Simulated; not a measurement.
# ZnF6GeSrCl2, r2SCAN: a self-consistent calculation at fixed positions

Program: an electronic-structure code (development build), plane waves with its own PAW datasets. The cell is a stack of two films. It was generated, and needn't be a real material.

## Input

Lengths are in Å, energies in eV and positions fractional. Keys for the starting density, mixing and convergence are left out.

```yaml
crystal:
  lattice:
    - [5.095201, -0.033318, 0.049063]
    - [2.576454, -4.374469, 0.020473]
    - [0.089738, 0.008571, 9.414774]
  atoms:
    - { symbol: Zn, position: [0.240793, 0.229347, 0.444854] }
    - { symbol: F, position: [0.670412, 0.804624, 0.310386] }
    - { symbol: F, position: [0.86208, 0.234619, 0.308795] }
    - { symbol: F, position: [0.264328, 0.619349, 0.311983] }
    - { symbol: F, position: [0.538811, 0.293688, 0.061862] }
    - { symbol: F, position: [0.277885, 0.931736, 0.076271] }
    - { symbol: F, position: [0.941146, 0.48054, 0.067432] }
    - { symbol: Ge, position: [0.575163, 0.554943, 0.195027] }
    - { symbol: Sr, position: [0.274207, 0.095117, 0.746741] }
    - { symbol: Cl, position: [0.649546, 0.428536, 0.844927] }
    - { symbol: Cl, position: [0.978643, 0.784236, 0.641882] }
kpoints:
  mp_grid: { grid: [4, 4, 2], shift: [0.0, 0.5, 0.0] }
magnetization:
  spin_polarized: false
scf:
  occupations: { method: fermi_dirac }
  lower_state_search: "off"
hamiltonian:
  pseudopotentials: { kind: paw }
  xc: r2scan
total_charge: -1
basis:
  ecutwfc: 500
```

## Result

- Free energy: -18210.4516 eV per cell, -1655.4956 eV per atom (its zero depends on the PAW datasets)
- Energy extrapolated to zero smearing: -18210.3764 eV per cell
- Valence electrons: 93
- k-points at the start of the run: 16
- Spin: not polarised

Electrons near each atom are the smooth valence density's integral over a sphere (radii in Å: Zn 1.40, F 0.96, Ge 1.40, Sr 1.40, Cl 1.28). The spheres may overlap, only waves up to 11 Å⁻¹ are summed, and the values aren't ionic charges.

| Atom | Electrons |
|---|---|
| Zn 1 | 10.77 |
| F 2 | 6.70 |
| F 3 | 6.72 |
| F 4 | 6.75 |
| F 5 | 6.70 |
| F 6 | 6.66 |
| F 7 | 6.67 |
| Ge 8 | 13.77 |
| Sr 9 | 7.98 |
| Cl 10 | 6.25 |
| Cl 11 | 6.23 |

Long-wave Fourier components of the smooth valence density, as its integral over the cell times exp(-iG·r), in electrons:

| h k l | d, Å | Re | Im |
|---|---|---|---|
| 0 0 1 | 9.414 | 4.42 | -24.6 |
| 0 0 2 | 4.707 | -12.2 | -3.02 |
| 1 1 0 | 4.423 | 1.29 | -16.0 |
| 1 0 0 | 4.373 | -8.91 | -4.56 |
| 0 1 0 | 4.357 | -11.4 | -6.98 |
| 1 1 1 | 4.028 | 3.81 | -15.0 |
| 1 0 1 | 3.993 | -3.58 | 18.2 |
| 1 1 -1 | 3.980 | 18.9 | -1.20 |
| 0 1 -1 | 3.958 | -13.1 | -12.6 |
| 0 1 1 | 3.951 | -5.23 | 14.0 |
| 1 0 -1 | 3.940 | -15.5 | 0.02 |
| 1 1 2 | 3.249 | -13.7 | 3.08 |
| 1 0 2 | 3.232 | 7.62 | -9.41 |
| 0 1 -2 | 3.201 | -3.20 | -14.0 |

This state isn't known to be the ground state.
